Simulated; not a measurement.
# AuCrS2, a composed functional: a self-consistent calculation at fixed positions

Program: an electronic-structure code (development build), plane waves with its own PAW datasets. The cell matches entry 1510099 of the Crystallography Open Database, at 0.983 times its volume per atom.

## Input

Lengths are in Å, energies in eV and positions fractional. Keys for the starting density, mixing and convergence are left out.

```yaml
crystal:
  lattice:
    - [1.73137, 0.99960353, 7.1141443]
    - [-1.73137, 0.99960353, 7.1141443]
    - [0.0, -1.99921701, 7.1141443]
  atoms:
    - { symbol: Au, position: [0.8327, 0.8328, 0.8327], spin: 0.0 }
    - { symbol: Cr, position: [0.3333, 0.3333, 0.3333], spin: 3.0 }
    - { symbol: S, position: [0.9403, 0.9404, 0.9403], spin: 0.0 }
    - { symbol: S, position: [0.7253, 0.7254, 0.7253], spin: 0.0 }
kpoints:
  mp_grid: { grid: [6, 6, 6], shift: [0, 0, 0] }
magnetization:
  spin_polarized: true
scf:
  occupations: { method: fermi_dirac }
hamiltonian:
  pseudopotentials: { kind: paw }
  xc:
    exchange: pbe
    correlation: pbe
    exx: { coeff: 0.402, omega: 0.236 }
basis:
  ecutwfc: 420
```

## Result

- Free energy: -18339.4690 eV per cell, -4584.8673 eV per atom (its zero depends on the PAW datasets)
- Energy extrapolated to zero smearing: -18339.4690 eV per cell
- Valence electrons: 45
- k-points at the start of the run: 68
- Spin: collinear
- Total spin moment of the cell: about 3.0 μB

Electrons near each atom are the smooth valence density's integral over a sphere (radii in Å: Au 1.40, Cr 1.40, S 1.32). The spheres may overlap, only waves up to 11 Å⁻¹ are summed, and the values aren't ionic charges. The spin moments are the program's own, from other spheres that don't overlap.

| Atom | Electrons | Spin moment, μB |
|---|---|---|
| Au 1 | 17.95 | -0.01 |
| Cr 2 | 13.53 | 2.82 |
| S 3 | 5.64 | -0.07 |
| S 4 | 5.66 | -0.07 |

Long-wave Fourier components of the smooth valence density, as its integral over the cell times exp(-iG·r), in electrons:

| h k l | d, Å | Re | Im |
|---|---|---|---|
| 1 1 1 | 7.114 | 0.06 | -0.14 |
| 2 2 2 | 3.557 | 19.6 | 0.24 |
| 1 0 0 | 2.970 | 3.14 | 5.55 |
| 0 0 1 | 2.970 | 3.14 | 5.55 |
| 0 1 0 | 2.970 | 3.15 | 5.55 |
| 1 0 1 | 2.887 | -10.8 | 18.5 |
| 0 1 1 | 2.887 | -10.8 | 18.5 |
| 1 1 0 | 2.887 | -10.8 | 18.5 |
| 2 1 1 | 2.614 | -7.42 | -13.1 |
| 1 1 2 | 2.614 | -7.42 | -13.1 |
| 1 2 1 | 2.614 | -7.43 | -13.1 |
| 2 1 2 | 2.454 | -0.77 | 1.59 |
| 1 2 2 | 2.454 | -0.78 | 1.58 |
| 2 2 1 | 2.454 | -0.78 | 1.58 |

This state isn't known to be the ground state.
